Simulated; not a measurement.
# Ta2Sb2, a composed functional: a self-consistent calculation at fixed positions

Program: an electronic-structure code (development build), plane waves with its own PAW datasets. The cell is a known structure type with other elements put in, at an estimated volume. It was generated, and needn't be a real material.

## Input

Lengths are in Å, energies in eV and positions fractional. Keys for the starting density, mixing and convergence are left out.

```yaml
crystal:
  lattice:
    - [0.0, 3.629602, 0.0]
    - [3.629602, 0.0, 0.0]
    - [1.814801, 1.814801, -6.207383]
  atoms:
    - { symbol: Ta, position: [0.0, 0.0, 0.0] }
    - { symbol: Ta, position: [0.75, 0.25, 0.5] }
    - { symbol: Sb, position: [0.5, 0.5, 0.0] }
    - { symbol: Sb, position: [0.25, 0.75, 0.5] }
kpoints:
  mp_grid: { grid: [3, 3, 2], shift: [0, 0, 0] }
magnetization:
  spin_polarized: false
scf:
  occupations: { method: fermi_dirac }
hamiltonian:
  pseudopotentials: { kind: paw }
  xc: { preset: r2scan0, exx: 0.376 }
basis:
  ecutwfc: 500
```

## Result

The hybrid ran on the mesh above. Its free energy and density were then corrected to a 5×5×3 mesh, by adding the change that an r2SCAN run showed between the two meshes.

- Free energy: -32870.1008 eV per cell, -8217.5252 eV per atom (its zero depends on the PAW datasets)
- Valence electrons: 56
- k-points at the start of the run: 8
- Spin: not polarised

Electrons near each atom are the smooth valence density's integral over a sphere (radii in Å: Ta 1.40, Sb 1.40). The spheres may overlap, only waves up to 11 Å⁻¹ are summed, and the values aren't ionic charges.

| Atom | Electrons |
|---|---|
| Ta 1 | 11.37 |
| Ta 2 | 11.37 |
| Sb 3 | 13.58 |
| Sb 4 | 13.58 |

Long-wave Fourier components of the smooth valence density, as its integral over the cell times exp(-iG·r), in electrons:

| h k l | d, Å | Re | Im |
|---|---|---|---|
| 0 1 0 | 3.484 | -2.23 | 2.23 |
| 0 1 1 | 3.484 | -2.23 | -2.23 |
| 1 0 0 | 3.484 | -2.23 | -2.23 |
| 1 0 1 | 3.484 | -2.23 | 2.23 |
| 0 0 2 | 3.104 | 31.8 | 0.00 |
| 0 1 2 | 2.729 | -2.43 | 2.43 |
| 0 1 -1 | 2.729 | -2.44 | -2.44 |
| 1 0 2 | 2.729 | -2.43 | -2.43 |
| 1 0 -1 | 2.729 | -2.44 | 2.44 |
| 1 1 0 | 2.372 | 23.4 | 0.00 |
| 1 1 2 | 2.372 | 23.4 | 0.00 |
| 1 -1 1 | 2.372 | 23.4 | 0.00 |
| 1 -1 -1 | 2.372 | 23.4 | 0.00 |
| 0 1 3 | 2.049 | -2.49 | -2.49 |

This state isn't known to be the ground state.
